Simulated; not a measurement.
# ZrSi2, BLYP: a self-consistent calculation at fixed positions

Program: an electronic-structure code (development build), plane waves with its own PAW datasets. The cell is a known structure type with other elements put in, then strained and with its atoms displaced. It was generated, and needn't be a real material.

## Input

Lengths are in Å, energies in eV and positions fractional. Keys for the starting density, mixing and convergence are left out.

```yaml
crystal:
  lattice:
    - [-2.14822, 2.130134, 2.801751]
    - [2.134206, -2.0392, 2.718717]
    - [2.091314, 1.982294, -2.729805]
  atoms:
    - { symbol: Zr, position: [0.962104, 0.993951, 0.930048] }
    - { symbol: Si, position: [0.774261, 0.301948, 0.542526] }
    - { symbol: Si, position: [0.206673, 0.761903, 0.437225] }
kpoints:
  mp_grid: { grid: [5, 5, 6], shift: [0.5, 0.5, 0.5] }
magnetization:
  spin_polarized: false
scf:
  occupations: { method: gaussian, width: 0.0589 }
  lower_state_search: "off"
hamiltonian:
  pseudopotentials: { kind: paw }
  xc: blyp
basis:
  ecutwfc: 420
```

## Result

- Free energy: -5472.2149 eV per cell, -1824.0716 eV per atom (its zero depends on the PAW datasets)
- Energy extrapolated to zero smearing: -5472.2135 eV per cell
- Valence electrons: 20
- k-points at the start of the run: 75
- Spin: not polarised

Electrons near each atom are the smooth valence density's integral over a sphere (radii in Å: Zr 1.40, Si 1.40). The spheres may overlap, only waves up to 11 Å⁻¹ are summed, and the values aren't ionic charges.

| Atom | Electrons |
|---|---|
| Zr 1 | 10.97 |
| Si 2 | 3.92 |
| Si 3 | 3.81 |

Long-wave Fourier components of the smooth valence density, as its integral over the cell times exp(-iG·r), in electrons:

| h k l | d, Å | Re | Im |
|---|---|---|---|
| 1 0 -1 | 3.361 | 7.07 | -1.41 |
| 1 0 0 | 3.351 | 7.25 | 1.68 |
| 0 1 0 | 3.347 | 6.44 | 0.38 |
| 0 1 -1 | 3.244 | 5.50 | -2.45 |
| 1 -1 0 | 2.986 | 3.74 | 0.61 |
| 0 0 1 | 2.906 | 3.32 | 2.43 |
| 1 1 -1 | 2.759 | 3.65 | -0.52 |
| 1 -1 -1 | 2.112 | 3.70 | -0.73 |
| 2 0 -1 | 2.055 | 3.67 | 0.14 |
| 1 -1 1 | 2.055 | 2.83 | 2.01 |
| 1 1 0 | 2.022 | 3.31 | 0.83 |
| 0 2 -1 | 1.999 | 2.87 | -1.10 |
| 1 1 -2 | 1.980 | 2.60 | -1.73 |
| 2 -1 -1 | 1.807 | 2.46 | 0.05 |

This state isn't known to be the ground state.
